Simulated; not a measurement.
# Cr2Y2O6, r2SCAN: a self-consistent calculation at fixed positions

Program: an electronic-structure code (development build), plane waves with its own PAW datasets. The cell is a known structure type with other elements put in, at an estimated volume. It was generated, and needn't be a real material.

## Input

Lengths are in Å, energies in eV and positions fractional. Keys for the starting density, mixing and convergence are left out.

```yaml
crystal:
  lattice:
    - [2.35355896, -1.68373893, -4.25664442]
    - [0.0, 2.89381522, -4.25664442]
    - [3.27478809, 1.68373893, 4.25664442]
  atoms:
    - { symbol: Cr, position: [0.1553, 0.1553, 0.4659] }
    - { symbol: Cr, position: [0.8447, 0.8447, 0.5341] }
    - { symbol: "Y", position: [0.367, 0.367, 0.101] }
    - { symbol: "Y", position: [0.633, 0.633, 0.899] }
    - { symbol: O, position: [0.553, 0.96, 0.713] }
    - { symbol: O, position: [0.2, 0.553, 0.713] }
    - { symbol: O, position: [0.96, 0.2, 0.713] }
    - { symbol: O, position: [0.447, 0.04, 0.287] }
    - { symbol: O, position: [0.8, 0.447, 0.287] }
    - { symbol: O, position: [0.04, 0.8, 0.287] }
kpoints:
  mp_grid: { grid: [4, 4, 4], shift: [0.0, 0.0, 0.0] }
magnetization:
  spin_polarized: false
scf:
  occupations: { method: fermi_dirac }
  lower_state_search: "off"
hamiltonian:
  pseudopotentials: { kind: paw }
  xc: r2scan
basis:
  ecutwfc: 500
```

## Result

- Free energy: -17905.6632 eV per cell, -1790.5663 eV per atom (its zero depends on the PAW datasets)
- Energy extrapolated to zero smearing: -17905.4891 eV per cell
- Valence electrons: 86
- k-points at the start of the run: 14
- Spin: not polarised

Electrons near each atom are the smooth valence density's integral over a sphere (radii in Å: Cr 1.40, Y 1.40, O 0.95). The spheres may overlap, only waves up to 11 Å⁻¹ are summed, and the values aren't ionic charges.

| Atom | Electrons |
|---|---|
| Cr 1 | 14.83 |
| Cr 2 | 14.83 |
| Y 3 | 9.21 |
| Y 4 | 9.21 |
| O 5 | 5.85 |
| O 6 | 5.85 |
| O 7 | 5.85 |
| O 8 | 5.85 |
| O 9 | 5.85 |
| O 10 | 5.85 |

Long-wave Fourier components of the smooth valence density, as the integral over the cell of the density times exp(-iG·r), in electrons:

| h k l | d, Å | Re | Im |
|---|---|---|---|
| 0 0 1 | 4.780 | -17.6 | 0.00 |
| 0 1 0 | 4.257 | 6.35 | 0.00 |
| 1 1 -1 | 4.257 | 6.35 | 0.00 |
| 1 0 0 | 4.257 | 6.35 | 0.00 |
| 0 1 -1 | 3.786 | -13.7 | 0.00 |
| 1 1 0 | 3.786 | -13.7 | 0.00 |
| 1 0 -1 | 3.786 | -13.7 | 0.00 |
| 0 1 1 | 2.794 | -19.8 | 0.00 |
| 1 0 1 | 2.794 | -19.8 | 0.00 |
| 1 1 -2 | 2.794 | -19.8 | 0.00 |
| 1 2 -1 | 2.574 | 14.3 | 0.00 |
| 1 -1 0 | 2.574 | 14.3 | 0.00 |
| 2 1 -1 | 2.574 | 14.3 | 0.00 |
| 0 1 -2 | 2.412 | 5.75 | 0.00 |

This state isn't known to be the ground state. Spin polarisation was switched off, and a magnetic state may lie much lower.
